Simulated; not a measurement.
# Zn6Ge4, PBE with spin-orbit coupling: a self-consistent calculation at fixed positions

Program: an electronic-structure code (development build), plane waves with its own PAW datasets. The cell is a known structure type with other elements put in, then strained and with its atoms displaced. It was generated, and needn't be a real material.

## Input

Lengths are in Å, energies in eV and positions fractional. Keys for the starting density, mixing and convergence are left out.

```yaml
crystal:
  lattice:
    - [5.826746, 0.05965, 0.139495]
    - [0.05965, 5.904971, 0.019709]
    - [0.139495, 0.019709, 5.719491]
  atoms:
    - { symbol: Zn, position: [0.99181, 0.498155, 0.500181] }
    - { symbol: Zn, position: [0.002217, 0.509855, 0.005043] }
    - { symbol: Zn, position: [0.501322, 0.982596, 0.508919] }
    - { symbol: Zn, position: [0.007019, 0.99332, 0.491382] }
    - { symbol: Zn, position: [0.506381, 0.004488, 0.007192] }
    - { symbol: Zn, position: [0.50196, 0.502604, 0.990886] }
    - { symbol: Ge, position: [0.24816, 0.252248, 0.25101] }
    - { symbol: Ge, position: [0.246861, 0.754693, 0.748848] }
    - { symbol: Ge, position: [0.747843, 0.740749, 0.245739] }
    - { symbol: Ge, position: [0.740943, 0.24583, 0.742363] }
kpoints:
  mp_grid: { grid: [3, 3, 3], shift: [0.5, 0.0, 0.0] }
magnetization:
  noncollinear: true
  spin_orbit: true
scf:
  occupations: { method: gaussian, width: 0.0284 }
hamiltonian:
  pseudopotentials: { kind: paw_fr }
  xc: pbe
basis:
  ecutwfc: 420
```

## Result

- Free energy: -37092.2826 eV per cell, -3709.2283 eV per atom (its zero depends on the PAW datasets)
- Energy extrapolated to zero smearing: -37092.2812 eV per cell
- Valence electrons: 128
- k-points at the start of the run: 14
- Spin: spinor wavefunctions, with every site's spin moment under 0.01 μB

Electrons near each atom are the smooth valence density's integral over a sphere (radii in Å: Zn 1.40, Ge 1.40). The spheres may overlap, only waves up to 11 Å⁻¹ are summed, and the values aren't ionic charges.

| Atom | Electrons |
|---|---|
| Zn 1 | 11.39 |
| Zn 2 | 11.37 |
| Zn 3 | 11.39 |
| Zn 4 | 11.36 |
| Zn 5 | 11.38 |
| Zn 6 | 11.36 |
| Ge 7 | 13.10 |
| Ge 8 | 13.06 |
| Ge 9 | 13.11 |
| Ge 10 | 13.07 |

Long-wave Fourier components of the smooth valence density, as its integral over the cell times exp(-iG·r), in electrons:

| h k l | d, Å | Re | Im |
|---|---|---|---|
| 0 1 0 | 5.904 | -0.26 | 1.98 |
| 1 0 0 | 5.821 | -0.51 | 0.56 |
| 0 0 1 | 5.714 | -0.43 | -0.21 |
| 1 1 0 | 4.187 | -19.4 | -0.45 |
| 1 0 1 | 4.180 | -19.4 | -1.75 |
| 0 1 1 | 4.119 | -19.3 | 0.72 |
| 1 -1 0 | 4.104 | -19.3 | -1.50 |
| 0 1 -1 | 4.094 | -19.1 | -0.79 |
| 1 0 -1 | 3.983 | -19.1 | 2.00 |
| 1 1 1 | 3.442 | -2.18 | 44.2 |
| 1 -1 1 | 3.381 | 1.28 | -41.1 |
| 1 1 -1 | 3.317 | 0.55 | -38.4 |
| 1 -1 -1 | 3.287 | 0.24 | 40.1 |
| 0 2 0 | 2.952 | 11.5 | 0.14 |

This state isn't known to be the ground state.
